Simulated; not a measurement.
# Ni4Hg4Sr4Cu4O8, r2SCAN: a self-consistent calculation at fixed positions

Program: an electronic-structure code (development build), plane waves with its own PAW datasets. The cell is a stack of two films. It was generated, and needn't be a real material.

## Input

Lengths are in Å, energies in eV and positions fractional. Keys for the starting density, mixing and convergence are left out.

```yaml
crystal:
  lattice:
    - [3.351925, -0.139267, 0.027362]
    - [0.169093, -3.86014, -0.095553]
    - [0.208028, 0.598338, 24.415231]
  atoms:
    - { symbol: Ni, position: [0.6297, 0.915157, 0.048198] }
    - { symbol: Ni, position: [0.63677, 0.965755, 0.199615] }
    - { symbol: Ni, position: [0.617451, 0.487815, 0.123362] }
    - { symbol: Ni, position: [0.670144, 0.459785, 0.275771] }
    - { symbol: Hg, position: [0.130858, 0.476799, 0.038326] }
    - { symbol: Hg, position: [0.174422, 0.463091, 0.203906] }
    - { symbol: Hg, position: [0.172273, 0.952712, 0.120487] }
    - { symbol: Hg, position: [0.066686, 0.92875, 0.285893] }
    - { symbol: Sr, position: [0.769227, 0.826441, 0.596547] }
    - { symbol: Sr, position: [0.27204, 0.82902, 0.928928] }
    - { symbol: Sr, position: [0.777704, 0.290881, 0.376069] }
    - { symbol: Sr, position: [0.284154, 0.315316, 0.710038] }
    - { symbol: Cu, position: [0.284852, 0.831517, 0.453606] }
    - { symbol: Cu, position: [0.728125, 0.778299, 0.774316] }
    - { symbol: Cu, position: [0.264488, 0.33932, 0.529705] }
    - { symbol: Cu, position: [0.738262, 0.384652, 0.864711] }
    - { symbol: O, position: [0.321127, 0.811965, 0.529282] }
    - { symbol: O, position: [0.812932, 0.834352, 0.850698] }
    - { symbol: O, position: [0.289138, 0.341959, 0.458702] }
    - { symbol: O, position: [0.768517, 0.334596, 0.789453] }
    - { symbol: O, position: [0.25352, 0.847145, 0.379685] }
    - { symbol: O, position: [0.784554, 0.787538, 0.704006] }
    - { symbol: O, position: [0.287577, 0.289991, 0.606596] }
    - { symbol: O, position: [0.758661, 0.324361, 0.936921] }
kpoints:
  mp_grid: { grid: [5, 5, 1], shift: [0.5, 0.5, 0.0] }
magnetization:
  spin_polarized: false
scf:
  occupations: { method: fermi_dirac }
  lower_state_search: "off"
hamiltonian:
  pseudopotentials: { kind: paw }
  xc: r2scan
basis:
  ecutwfc: 500
```

## Result

- Free energy: -123984.5533 eV per cell, -5166.0231 eV per atom (its zero depends on the PAW datasets)
- Energy extrapolated to zero smearing: -123984.4190 eV per cell
- Valence electrons: 316
- k-points at the start of the run: 13
- Spin: not polarised

Electrons near each atom are the smooth valence density's integral over a sphere (radii in Å: Ni 1.38, Hg 1.40, Sr 1.40, Cu 1.40, O 0.95). The spheres may overlap, only waves up to 11 Å⁻¹ are summed, and the values aren't ionic charges.

| Atom | Electrons |
|---|---|
| Ni 1 | 18.14 |
| Ni 2 | 18.14 |
| Ni 3 | 18.21 |
| Ni 4 | 18.24 |
| Hg 5 | 18.95 |
| Hg 6 | 19.22 |
| Hg 7 | 19.27 |
| Hg 8 | 19.07 |
| Sr 9 | 8.30 |
| Sr 10 | 8.22 |
| Sr 11 | 8.33 |
| Sr 12 | 8.18 |
| Cu 13 | 19.62 |
| Cu 14 | 19.97 |
| Cu 15 | 19.84 |
| Cu 16 | 19.79 |
| O 17 | 5.80 |
| O 18 | 5.72 |
| O 19 | 5.80 |
| O 20 | 5.77 |
| O 21 | 5.75 |
| O 22 | 5.80 |
| O 23 | 5.72 |
| O 24 | 5.71 |

Long-wave Fourier components of the smooth valence density, as its integral over the cell times exp(-iG·r), in electrons:

| h k l | d, Å | Re | Im |
|---|---|---|---|
| 0 0 1 | 24.390 | 25.6 | -48.0 |
| 0 0 2 | 12.195 | -13.1 | -21.7 |
| 0 0 3 | 8.130 | -47.3 | -7.99 |
| 0 0 4 | 6.097 | 20.8 | -23.4 |
| 0 0 5 | 4.878 | -16.6 | -20.1 |
| 0 0 6 | 4.065 | -22.4 | -9.23 |
| 0 1 0 | 3.846 | -11.9 | 16.1 |
| 0 1 -1 | 3.829 | -11.8 | 12.9 |
| 0 1 1 | 3.770 | -6.09 | -4.47 |
| 0 1 -2 | 3.722 | -0.26 | -4.34 |
| 0 1 2 | 3.616 | 1.52 | -9.72 |
| 0 1 -3 | 3.546 | -21.1 | 18.6 |
| 0 0 7 | 3.484 | 10.7 | -18.4 |
| 0 1 3 | 3.411 | 38.9 | -12.5 |

This state isn't known to be the ground state.
